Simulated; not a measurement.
# H3LiEu, HSE06: a self-consistent calculation at fixed positions

Program: an electronic-structure code (development build), plane waves with its own PAW datasets. The cell is strained, with displaced atoms. It was generated, and needn't be a real material.

## Input

Lengths are in Å, energies in eV and positions fractional. Keys for the starting density, mixing and convergence are left out.

```yaml
crystal:
  lattice:
    - [3.550266, 0.030731, 0.017431]
    - [0.030731, 3.7666, -0.040374]
    - [0.017431, -0.040374, 3.778405]
  atoms:
    - { symbol: H, position: [0.552677, 0.989116, 0.016689] }
    - { symbol: H, position: [0.027402, 0.523355, 0.02078] }
    - { symbol: H, position: [0.017289, 0.964748, 0.474282] }
    - { symbol: Li, position: [0.983128, 0.004575, 0.995838] }
    - { symbol: Eu, position: [0.519256, 0.506889, 0.489998], spin: 7.0 }
kpoints:
  mp_grid: { grid: [3, 3, 3], shift: [0, 0, 0] }
magnetization:
  spin_polarized: true
scf:
  occupations: { method: methfessel_paxton, width: 0.0749 }
hamiltonian:
  pseudopotentials: { kind: paw }
  xc: hse06
basis:
  ecutwfc: 420
```

## Result

The hybrid ran on the mesh above. Its free energy and density were then corrected to a 5×5×5 mesh, by adding the change that a PBE run showed between the two meshes.

- Free energy: -9023.7506 eV per cell, -1804.7501 eV per atom (its zero depends on the PAW datasets)
- Valence electrons: 23
- k-points at the start of the run: 14
- Spin: collinear
- Total spin moment of the cell: about 7.0 μB

Electrons near each atom are the smooth valence density's integral over a sphere (radii in Å: H 0.66, Li 1.40, Eu 1.40). The spheres may overlap, only waves up to 11 Å⁻¹ are summed, and the values aren't ionic charges. The spin moments are the program's own, from other spheres that don't overlap.

| Atom | Electrons | Spin moment, μB |
|---|---|---|
| H 1 | 0.68 | -0.02 |
| H 2 | 0.66 | -0.02 |
| H 3 | 0.67 | -0.02 |
| Li 4 | 3.36 | 0.00 |
| Eu 5 | 14.87 | 6.75 |

Long-wave Fourier components of the smooth valence density, as its integral over the cell times exp(-iG·r), in electrons:

| h k l | d, Å | Re | Im |
|---|---|---|---|
| 0 0 1 | 3.778 | -8.55 | -1.04 |
| 0 1 0 | 3.765 | -8.56 | 0.83 |
| 1 0 0 | 3.550 | -8.13 | 1.62 |
| 0 1 -1 | 2.696 | 9.92 | -0.95 |
| 0 1 1 | 2.639 | 9.84 | 0.06 |
| 1 1 0 | 2.605 | 9.57 | -0.78 |
| 1 0 1 | 2.600 | 9.62 | -0.22 |
| 1 0 -1 | 2.574 | 9.41 | -1.09 |
| 1 -1 0 | 2.561 | 9.46 | -0.36 |
| 1 1 -1 | 2.152 | -6.74 | 1.81 |
| 1 -1 1 | 2.142 | -6.80 | 0.82 |
| 1 1 1 | 2.137 | -6.71 | 1.13 |
| 1 -1 -1 | 2.099 | -6.49 | 1.44 |
| 0 0 2 | 1.889 | 8.19 | 0.69 |

This state isn't known to be the ground state.
